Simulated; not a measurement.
# LaO3Mn, PBE +U: a self-consistent calculation at fixed positions

Program: an electronic-structure code (development build), plane waves with its own PAW datasets. The cell is a slab in vacuum. It was generated, and needn't be a real material.

## Input

Lengths are in Å, energies in eV and positions fractional. Keys for the starting density, mixing and convergence are left out.

```yaml
crystal:
  lattice:
    - [3.840004, 0.0, 0.0]
    - [0.124648, -3.749365, 0.0]
    - [0.0, 0.0, 18.99998923]
  atoms:
    - { symbol: La, position: [0.000618, 0.987104, 0.44996406] }
    - { symbol: O, position: [0.064721, 0.46342, 0.54344097] }
    - { symbol: O, position: [0.471813, 0.430881, 0.44736868] }
    - { symbol: O, position: [0.526668, 0.979353, 0.55263133] }
    - { symbol: Mn, position: [0.486076, 0.496023, 0.55182763] }
kpoints:
  mp_grid: { grid: [5, 5, 1], shift: [0.5, 0.0, 0.0] }
magnetization:
  spin_polarized: true
scf:
  occupations: { method: fermi_dirac }
hamiltonian:
  pseudopotentials: { kind: paw }
  xc: pbe
  hubbard:
    projectors: all-electron-ortho-atomic
    sites: [{ species: Mn, l: d, u_eff: 3.72 }]
efield:
  axis: 3
  dipole_correction: true
basis:
  ecutwfc: 420
```

## Result

- Free energy: -11851.8748 eV per cell, -2370.3750 eV per atom (its zero depends on the PAW datasets)
- Energy extrapolated to zero smearing: -11851.8721 eV per cell
- Valence electrons: 44
- k-points at the start of the run: 13
- Spin: collinear
- Total spin moment of the cell: about 4.0 μB

Electrons near each atom are the smooth valence density's integral over a sphere (radii in Å: La 1.40, O 0.95, Mn 1.40). The spheres may overlap, only waves up to 11 Å⁻¹ are summed, and the values aren't ionic charges. The spin moments are the program's own, from other spheres that don't overlap.

| Atom | Electrons | Spin moment, μB |
|---|---|---|
| La 1 | 8.16 | 0.04 |
| O 2 | 5.81 | 0.00 |
| O 3 | 5.63 | 0.02 |
| O 4 | 5.71 | 0.00 |
| Mn 5 | 15.85 | 2.82 |

Eigenvalues of the Hubbard occupation matrices (spin up; spin down):

- Mn 5 3d: 0.48 0.94 0.98 0.99 0.99; 0.08 0.10 0.14 0.16 0.28

Long-wave Fourier components of the smooth valence density, as its integral over the cell times exp(-iG·r), in electrons:

| h k l | d, Å | Re | Im |
|---|---|---|---|
| 0 0 1 | 19.000 | -41.2 | 3.12 |
| 0 0 2 | 9.500 | 33.6 | -6.06 |
| 0 0 3 | 6.333 | -22.7 | 8.52 |
| 0 0 4 | 4.750 | 10.7 | -10.2 |
| 1 0 0 | 3.838 | -11.3 | -3.14 |
| 0 0 5 | 3.800 | 0.50 | 10.8 |
| 1 0 1 | 3.762 | 10.9 | -0.98 |
| 1 0 -1 | 3.762 | 10.3 | 6.94 |
| 0 1 0 | 3.749 | -10.5 | -2.50 |
| 0 1 1 | 3.678 | 9.56 | -0.98 |
| 0 1 -1 | 3.678 | 10.4 | 5.71 |
| 1 0 2 | 3.558 | -9.04 | 4.71 |
| 1 0 -2 | 3.558 | -7.96 | -9.75 |
| 0 1 2 | 3.488 | -7.74 | 4.22 |

This state isn't known to be the ground state.
